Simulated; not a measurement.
# PdHgCl6Rb2, PBE with spin-orbit coupling: a self-consistent calculation at fixed positions

Program: an electronic-structure code (development build), plane waves with its own PAW datasets. The cell is a known structure type with other elements put in, at an estimated volume. It was generated, and needn't be a real material.

## Input

Lengths are in Å, energies in eV and positions fractional. Keys for the starting density, mixing and convergence are left out.

```yaml
crystal:
  lattice:
    - [0.0, 7.426937, 0.0]
    - [7.426937, 0.0, 0.0]
    - [3.713468, 3.713468, -5.433296]
  atoms:
    - { symbol: Pd, position: [0.0, 0.0, 0.0] }
    - { symbol: Hg, position: [0.5, 0.5, 0.0] }
    - { symbol: Cl, position: [0.288, 0.288, 0.424] }
    - { symbol: Cl, position: [0.712, 0.712, 0.576] }
    - { symbol: Rb, position: [0.75, 0.25, 0.5] }
    - { symbol: Rb, position: [0.25, 0.75, 0.5] }
    - { symbol: Cl, position: [0.218, 0.218, 0.0] }
    - { symbol: Cl, position: [0.218, 0.782, 0.0] }
    - { symbol: Cl, position: [0.782, 0.782, 0.0] }
    - { symbol: Cl, position: [0.782, 0.218, 0.0] }
kpoints:
  mp_grid: { grid: [3, 3, 4], shift: [0.5, 0.5, 0.5] }
magnetization:
  noncollinear: true
  spin_orbit: true
scf:
  occupations: { method: fermi_dirac }
hamiltonian:
  pseudopotentials: { kind: paw_fr }
  xc: pbe
basis:
  ecutwfc: 420
```

## Result

- Free energy: -33853.1081 eV per cell, -3385.3108 eV per atom (its zero depends on the PAW datasets)
- Energy extrapolated to zero smearing: -33853.1077 eV per cell
- Valence electrons: 98
- k-points at the start of the run: 12
- Spin: spinor wavefunctions, with every site's spin moment under 0.01 μB

Electrons near each atom are the smooth valence density's integral over a sphere (radii in Å: Pd 1.40, Hg 1.40, Cl 1.28, Rb 1.40). The spheres may overlap, only waves up to 11 Å⁻¹ are summed, and the values aren't ionic charges.

| Atom | Electrons |
|---|---|
| Pd 1 | 17.45 |
| Hg 2 | 18.62 |
| Cl 3 | 6.23 |
| Cl 4 | 6.23 |
| Rb 5 | 7.42 |
| Rb 6 | 7.42 |
| Cl 7 | 6.25 |
| Cl 8 | 6.25 |
| Cl 9 | 6.25 |
| Cl 10 | 6.25 |

Long-wave Fourier components of the smooth valence density, as its integral over the cell times exp(-iG·r), in electrons:

| h k l | d, Å | Re | Im |
|---|---|---|---|
| 0 1 0 | 6.132 | 0.45 | 0.00 |
| 0 1 1 | 6.132 | 0.45 | 0.00 |
| 1 0 0 | 6.132 | 0.45 | 0.00 |
| 1 0 1 | 6.132 | 0.45 | 0.00 |
| 0 0 1 | 5.433 | 31.8 | 0.00 |
| 1 -1 0 | 5.252 | 31.0 | 0.00 |
| 1 1 1 | 5.252 | 31.0 | 0.00 |
| 1 1 0 | 3.776 | 31.1 | 0.00 |
| 1 1 2 | 3.776 | 31.1 | 0.00 |
| 1 -1 1 | 3.776 | 31.1 | 0.00 |
| 1 -1 -1 | 3.776 | 31.1 | 0.00 |
| 0 2 1 | 3.713 | 30.4 | 0.00 |
| 2 0 1 | 3.713 | 30.4 | 0.00 |
| 0 1 -1 | 3.256 | 7.29 | 0.00 |

This state isn't known to be the ground state.
